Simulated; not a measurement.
# Bi4Cl4S4, PBEsol: a self-consistent calculation at fixed positions

Program: an electronic-structure code (development build), plane waves with its own PAW datasets. The cell is a slab in vacuum. It was generated, and needn't be a real material.

## Input

Lengths are in Å, energies in eV and positions fractional. Keys for the starting density, mixing and convergence are left out.

```yaml
crystal:
  lattice:
    - [4.028627, 0.0, 0.0]
    - [0.006697, 7.764576, 0.0]
    - [0.0, 0.0, 25.29303842]
  atoms:
    - { symbol: Bi, position: [0.262901, 0.14201, 0.68263055] }
    - { symbol: Bi, position: [0.736593, 0.859806, 0.57410665] }
    - { symbol: Bi, position: [0.265177, 0.638506, 0.37261799] }
    - { symbol: Bi, position: [0.72559, 0.363939, 0.48264945] }
    - { symbol: Cl, position: [0.243968, 0.494712, 0.54368176] }
    - { symbol: Cl, position: [0.740394, 0.492951, 0.31736945] }
    - { symbol: Cl, position: [0.249067, 0.999233, 0.51249734] }
    - { symbol: Cl, position: [0.733776, 0.002614, 0.34955914] }
    - { symbol: S, position: [0.256432, 0.785088, 0.64334859] }
    - { symbol: S, position: [0.75984, 0.224875, 0.60616341] }
    - { symbol: S, position: [0.240079, 0.270629, 0.411716] }
    - { symbol: S, position: [0.745435, 0.738836, 0.44577469] }
kpoints:
  mp_grid: { grid: [5, 3, 1], shift: [0.0, 0.5, 0.0] }
magnetization:
  spin_polarized: false
scf:
  occupations: { method: fermi_dirac }
hamiltonian:
  pseudopotentials: { kind: paw }
  xc: pbesol
basis:
  ecutwfc: 420
efield:
  axis: 3
  dipole_correction: true
```

## Result

- Free energy: -56753.7184 eV per cell, -4729.4765 eV per atom (its zero depends on the PAW datasets)
- Energy extrapolated to zero smearing: -56753.6017 eV per cell
- Valence electrons: 112
- k-points at the start of the run: 8
- Spin: not polarised

Electrons near each atom are the smooth valence density's integral over a sphere (radii in Å: Bi 1.40, Cl 1.28, S 1.32). The spheres may overlap, only waves up to 11 Å⁻¹ are summed, and the values aren't ionic charges.

| Atom | Electrons |
|---|---|
| Bi 1 | 12.60 |
| Bi 2 | 12.58 |
| Bi 3 | 12.53 |
| Bi 4 | 12.60 |
| Cl 5 | 6.19 |
| Cl 6 | 6.16 |
| Cl 7 | 6.16 |
| Cl 8 | 5.99 |
| S 9 | 5.14 |
| S 10 | 5.02 |
| S 11 | 5.03 |
| S 12 | 5.06 |

Long-wave Fourier components of the smooth valence density, as the integral over the cell of the density times exp(-iG·r), in electrons:

| h k l | d, Å | Re | Im |
|---|---|---|---|
| 0 0 1 | 25.293 | -83.9 | 1.53 |
| 0 0 2 | 12.646 | 25.5 | -0.36 |
| 0 0 3 | 8.431 | 14.3 | -0.71 |
| 0 1 0 | 7.765 | 0.58 | -0.53 |
| 0 1 1 | 7.423 | 10.4 | 18.2 |
| 0 1 -1 | 7.423 | -6.85 | -20.7 |
| 0 1 2 | 6.617 | -11.8 | -19.4 |
| 0 1 -2 | 6.617 | -0.50 | 23.8 |
| 0 0 4 | 6.323 | -14.3 | -2.81 |
| 0 1 3 | 5.712 | 0.83 | 12.7 |
| 0 1 -3 | 5.712 | 14.2 | -4.93 |
| 0 0 5 | 5.059 | -5.13 | 9.44 |
| 0 1 4 | 4.903 | 11.1 | -12.0 |
| 0 1 -4 | 4.903 | -20.5 | -16.1 |

This state isn't known to be the ground state.
